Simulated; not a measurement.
# SnS2, RPBE: a self-consistent calculation at fixed positions

Program: an electronic-structure code (development build), plane waves with its own PAW datasets. The cell is a slab in vacuum. It was generated, and needn't be a real material.

## Input

Lengths are in Å, energies in eV and positions fractional. Keys for the starting density, mixing and convergence are left out.

```yaml
crystal:
  lattice:
    - [3.549371, 0.0, 0.0]
    - [0.016345, 5.482036, 0.0]
    - [0.0, 0.0, 18.82578052]
  atoms:
    - { symbol: Sn, position: [0.892152, 0.028268, 0.4515085] }
    - { symbol: S, position: [0.877109, 0.768828, 0.5484915] }
    - { symbol: S, position: [0.529754, 0.260707, 0.48288296] }
kpoints:
  mp_grid: { grid: [5, 4, 1], shift: [0.0, 0.5, 0.0] }
magnetization:
  spin_polarized: false
scf:
  occupations: { method: methfessel_paxton, width: 0.1045 }
  lower_state_search: "off"
hamiltonian:
  pseudopotentials: { kind: paw }
  xc: rpbe
efield:
  axis: 3
  dipole_correction: true
basis:
  ecutwfc: 420
```

## Result

- Free energy: -7839.3747 eV per cell, -2613.1249 eV per atom (its zero depends on the PAW datasets)
- Energy extrapolated to zero smearing: -7839.3740 eV per cell
- Valence electrons: 26
- k-points at the start of the run: 10
- Spin: not polarised

Electrons near each atom are the smooth valence density's integral over a sphere (radii in Å: Sn 1.40, S 1.32). The spheres may overlap, only waves up to 11 Å⁻¹ are summed, and the values aren't ionic charges.

| Atom | Electrons |
|---|---|
| Sn 1 | 12.90 |
| S 2 | 5.11 |
| S 3 | 5.84 |

Long-wave Fourier components of the smooth valence density, as its integral over the cell times exp(-iG·r), in electrons:

| h k l | d, Å | Re | Im |
|---|---|---|---|
| 0 0 1 | 18.826 | -24.6 | -2.92 |
| 0 0 2 | 9.413 | 20.6 | 5.40 |
| 0 0 3 | 6.275 | -15.1 | -7.10 |
| 0 1 0 | 5.482 | 11.5 | -2.04 |
| 0 1 1 | 5.263 | -13.2 | -0.99 |
| 0 1 -1 | 5.263 | -8.28 | 5.19 |
| 0 1 2 | 4.737 | 13.3 | 3.44 |
| 0 1 -2 | 4.737 | 4.35 | -7.90 |
| 0 0 4 | 4.706 | 9.15 | 7.93 |
| 0 1 3 | 4.128 | -11.9 | -5.01 |
| 0 1 -3 | 4.128 | -0.38 | 9.71 |
| 0 0 5 | 3.765 | -3.70 | -7.91 |
| 0 1 4 | 3.571 | 9.24 | 5.68 |
| 0 1 -4 | 3.571 | -2.99 | -10.4 |

This state isn't known to be the ground state.
